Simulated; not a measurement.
# PbTe4O9, a composed functional: a self-consistent calculation at fixed positions

Program: an electronic-structure code (development build), plane waves with its own PAW datasets. The cell is a known structure type with other elements put in, then strained and with its atoms displaced. It was generated, and needn't be a real material.

## Input

Lengths are in Å, energies in eV and positions fractional. Keys for the starting density, mixing and convergence are left out.

```yaml
crystal:
  lattice:
    - [4.128695, 6.461802, 0.018054]
    - [4.15116, -6.476183, -0.038694]
    - [6.084264, -0.031378, -4.796241]
  atoms:
    - { symbol: Pb, position: [0.000103, 0.984839, 0.015999] }
    - { symbol: Te, position: [0.296864, 0.695417, 0.007053] }
    - { symbol: O, position: [0.855845, 0.720346, 0.520361] }
    - { symbol: O, position: [0.275317, 0.127346, 0.486647] }
    - { symbol: Te, position: [0.620551, 0.202463, 0.313464] }
    - { symbol: Te, position: [0.795226, 0.383753, 0.692195] }
    - { symbol: O, position: [0.778395, 0.25694, 0.986312] }
    - { symbol: Te, position: [0.997363, 0.017022, 0.488949] }
    - { symbol: O, position: [0.144714, 0.312654, 0.147413] }
    - { symbol: O, position: [0.715065, 0.883074, 0.817137] }
    - { symbol: O, position: [0.454592, 0.088222, 0.841448] }
    - { symbol: O, position: [0.93373, 0.562955, 0.129903] }
    - { symbol: O, position: [0.499839, 0.847099, 0.645807] }
    - { symbol: O, position: [0.125879, 0.510383, 0.370318] }
kpoints:
  mp_grid: { grid: [4, 4, 4], shift: [0.5, 0.5, 0.0] }
magnetization:
  spin_polarized: false
scf:
  occupations: { method: fermi_dirac }
  lower_state_search: "off"
hamiltonian:
  pseudopotentials: { kind: paw }
  xc: { exchange: r2scan, correlation: pbe }
basis:
  ecutwfc: 500
```

## Result

- Free energy: -44996.8108 eV per cell, -3214.0579 eV per atom (its zero depends on the PAW datasets)
- Energy extrapolated to zero smearing: -44996.7544 eV per cell
- Valence electrons: 132
- k-points at the start of the run: 32
- Spin: not polarised

Electrons near each atom are the smooth valence density's integral over a sphere (radii in Å: Pb 1.40, Te 1.40, O 0.95). The spheres may overlap, only waves up to 11 Å⁻¹ are summed, and the values aren't ionic charges.

| Atom | Electrons |
|---|---|
| Pb 1 | 11.65 |
| Te 2 | 14.62 |
| O 3 | 5.78 |
| O 4 | 5.76 |
| Te 5 | 14.26 |
| Te 6 | 14.47 |
| O 7 | 5.73 |
| Te 8 | 14.89 |
| O 9 | 5.76 |
| O 10 | 5.77 |
| O 11 | 5.78 |
| O 12 | 5.79 |
| O 13 | 5.75 |
| O 14 | 5.81 |

Long-wave Fourier components of the smooth valence density, as its integral over the cell times exp(-iG·r), in electrons:

| h k l | d, Å | Re | Im |
|---|---|---|---|
| 0 1 1 | 6.528 | -16.9 | 16.4 |
| 1 0 1 | 6.490 | -16.4 | -20.2 |
| 1 -1 0 | 6.469 | -17.4 | -3.17 |
| 0 0 1 | 4.781 | 0.80 | 0.10 |
| 1 0 0 | 4.760 | 17.2 | 10.7 |
| 0 1 0 | 4.745 | 14.6 | -9.92 |
| 1 -1 -1 | 3.861 | -12.2 | 13.1 |
| 1 1 1 | 3.832 | 31.3 | 0.34 |
| 1 -1 1 | 3.829 | -12.3 | 11.0 |
| 1 1 2 | 3.766 | 2.44 | -0.03 |
| 1 -2 -1 | 3.753 | 3.62 | -4.09 |
| 2 -1 1 | 3.732 | 5.72 | -5.59 |
| 0 1 2 | 3.333 | 23.6 | 28.9 |
| 1 0 2 | 3.318 | 24.3 | -30.8 |

This state isn't known to be the ground state.
